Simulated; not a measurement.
# Ni4Hf2, PBE: a self-consistent calculation at fixed positions

Program: an electronic-structure code (development build), plane waves with its own PAW datasets. The cell is a known structure type with other elements put in, at an estimated volume. It was generated, and needn't be a real material.

## Input

Lengths are in Å, energies in eV and positions fractional. Keys for the starting density, mixing and convergence are left out.

```yaml
crystal:
  lattice:
    - [0.0, 3.494269, 3.494269]
    - [3.494269, 0.0, 3.494269]
    - [3.494269, 3.494269, 0.0]
  atoms:
    - { symbol: Ni, position: [0.625, 0.625, 0.625] }
    - { symbol: Ni, position: [0.125, 0.625, 0.625] }
    - { symbol: Ni, position: [0.625, 0.625, 0.125] }
    - { symbol: Ni, position: [0.625, 0.125, 0.625] }
    - { symbol: Hf, position: [0.0, 0.0, 0.0] }
    - { symbol: Hf, position: [0.25, 0.25, 0.25] }
kpoints:
  mp_grid: { grid: [5, 5, 5], shift: [0.0, 0.0, 0.0] }
magnetization:
  spin_polarized: false
scf:
  occupations: { method: fermi_dirac }
  lower_state_search: "off"
hamiltonian:
  pseudopotentials: { kind: paw }
  xc: pbe
basis:
  ecutwfc: 420
```

## Result

- Free energy: -54804.5181 eV per cell, -9134.0864 eV per atom (its zero depends on the PAW datasets)
- Energy extrapolated to zero smearing: -54804.4451 eV per cell
- Valence electrons: 124
- k-points at the start of the run: 10
- Spin: not polarised

Electrons near each atom are the smooth valence density's integral over a sphere (radii in Å: Ni 1.38, Hf 1.40). The spheres may overlap, only waves up to 11 Å⁻¹ are summed, and the values aren't ionic charges.

| Atom | Electrons |
|---|---|
| Ni 1 | 17.96 |
| Ni 2 | 17.96 |
| Ni 3 | 17.96 |
| Ni 4 | 17.96 |
| Hf 5 | 23.87 |
| Hf 6 | 23.87 |

Long-wave Fourier components of the smooth valence density, as its integral over the cell times exp(-iG·r), in electrons:

| h k l | d, Å | Re | Im |
|---|---|---|---|
| 0 0 1 | 4.035 | -1.26 | 1.26 |
| 0 1 0 | 4.035 | -1.26 | 1.26 |
| 1 0 0 | 4.035 | -1.26 | 1.26 |
| 1 1 1 | 4.035 | -1.26 | -1.26 |
| 1 2 1 | 2.471 | 29.9 | 0.00 |
| 2 1 1 | 2.471 | 29.9 | 0.00 |
| 0 1 -1 | 2.471 | 29.9 | 0.00 |
| 1 0 -1 | 2.471 | 29.9 | 0.00 |
| 1 1 2 | 2.471 | 29.9 | 0.00 |
| 1 -1 0 | 2.471 | 29.9 | 0.00 |
| 0 1 2 | 2.107 | 28.3 | 28.3 |
| 0 2 1 | 2.107 | 28.3 | 28.3 |
| 1 0 2 | 2.107 | 28.3 | 28.3 |
| 1 1 -1 | 2.107 | 28.3 | -28.3 |

This state isn't known to be the ground state.
